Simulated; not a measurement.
# Nb4Cu4N4, a composed functional +U: a self-consistent calculation at fixed positions

Program: an electronic-structure code (development build), plane waves with its own PAW datasets. The cell is a known structure type with other elements put in, at an estimated volume. It was generated, and needn't be a real material.

## Input

Lengths are in Å, energies in eV and positions fractional. Keys for the starting density, mixing and convergence are left out.

```yaml
crystal:
  lattice:
    - [4.31237654, 0.0, 0.0]
    - [0.0, 4.31237654, 0.0]
    - [0.0, 0.0, 7.41048057]
  atoms:
    - { symbol: Nb, position: [0.0, 0.5, 0.675] }
    - { symbol: Nb, position: [0.5, 0.0, 0.675] }
    - { symbol: Nb, position: [0.0, 0.0, 0.325] }
    - { symbol: Nb, position: [0.5, 0.5, 0.325] }
    - { symbol: Cu, position: [0.0, 0.0, 0.915] }
    - { symbol: Cu, position: [0.5, 0.5, 0.915] }
    - { symbol: Cu, position: [0.0, 0.5, 0.095] }
    - { symbol: Cu, position: [0.5, 0.0, 0.095] }
    - { symbol: "N", position: [0.0, 0.0, 0.625] }
    - { symbol: "N", position: [0.5, 0.5, 0.625] }
    - { symbol: "N", position: [0.0, 0.5, 0.375] }
    - { symbol: "N", position: [0.5, 0.0, 0.375] }
kpoints:
  mp_grid: { grid: [4, 4, 3], shift: [0.0, 0.0, 0.5] }
magnetization:
  spin_polarized: false
scf:
  occupations: { method: fermi_dirac }
  lower_state_search: "off"
hamiltonian:
  pseudopotentials: { kind: paw }
  xc: { exchange: rpbe, correlation: lyp }
  hubbard:
    projectors: all-electron-ortho-atomic
    sites: [{ species: Cu, l: d, u: 5.31, j: 0.54 }]
basis:
  ecutwfc: 420
```

## Result

- Free energy: -46297.7990 eV per cell, -3858.1499 eV per atom (its zero depends on the PAW datasets)
- Energy extrapolated to zero smearing: -46297.7036 eV per cell
- Valence electrons: 148
- k-points at the start of the run: 12
- Spin: not polarised

Electrons near each atom are the smooth valence density's integral over a sphere (radii in Å: Nb 1.40, Cu 1.40, N 1.02). The spheres may overlap, only waves up to 11 Å⁻¹ are summed, and the values aren't ionic charges.

| Atom | Electrons |
|---|---|
| Nb 1 | 11.55 |
| Nb 2 | 11.55 |
| Nb 3 | 11.58 |
| Nb 4 | 11.58 |
| Cu 5 | 18.87 |
| Cu 6 | 18.87 |
| Cu 7 | 18.96 |
| Cu 8 | 18.96 |
| N 9 | 5.06 |
| N 10 | 5.06 |
| N 11 | 5.07 |
| N 12 | 5.07 |

Eigenvalues of the Hubbard occupation matrices (for one spin):

- Cu 5 3d: 0.97 0.98 0.98 0.98 0.99
- Cu 6 3d: 0.97 0.98 0.98 0.98 0.99
- Cu 7 3d: 0.97 0.97 0.98 0.98 0.99
- Cu 8 3d: 0.97 0.97 0.98 0.98 0.99

Long-wave Fourier components of the smooth valence density, as its integral over the cell times exp(-iG·r), in electrons:

| h k l | d, Å | Re | Im |
|---|---|---|---|
| 0 0 1 | 7.410 | 27.0 | -1.92 |
| 0 0 2 | 3.705 | 7.63 | -1.71 |
| 1 1 1 | 2.820 | 0.96 | 17.2 |
| 1 1 -1 | 2.820 | 0.96 | -17.2 |
| 1 -1 1 | 2.820 | 0.96 | 17.2 |
| 1 -1 -1 | 2.820 | 0.96 | -17.2 |
| 0 0 3 | 2.470 | 22.7 | 0.62 |
| 1 1 2 | 2.354 | 2.91 | 51.5 |
| 1 1 -2 | 2.354 | 2.91 | -51.5 |
| 1 -1 2 | 2.354 | 2.91 | 51.5 |
| 1 -1 -2 | 2.354 | 2.91 | -51.5 |
| 0 2 0 | 2.156 | 74.6 | 0.00 |
| 2 0 0 | 2.156 | 74.6 | 0.00 |
| 0 2 1 | 2.070 | 25.9 | -1.25 |

This state isn't known to be the ground state.
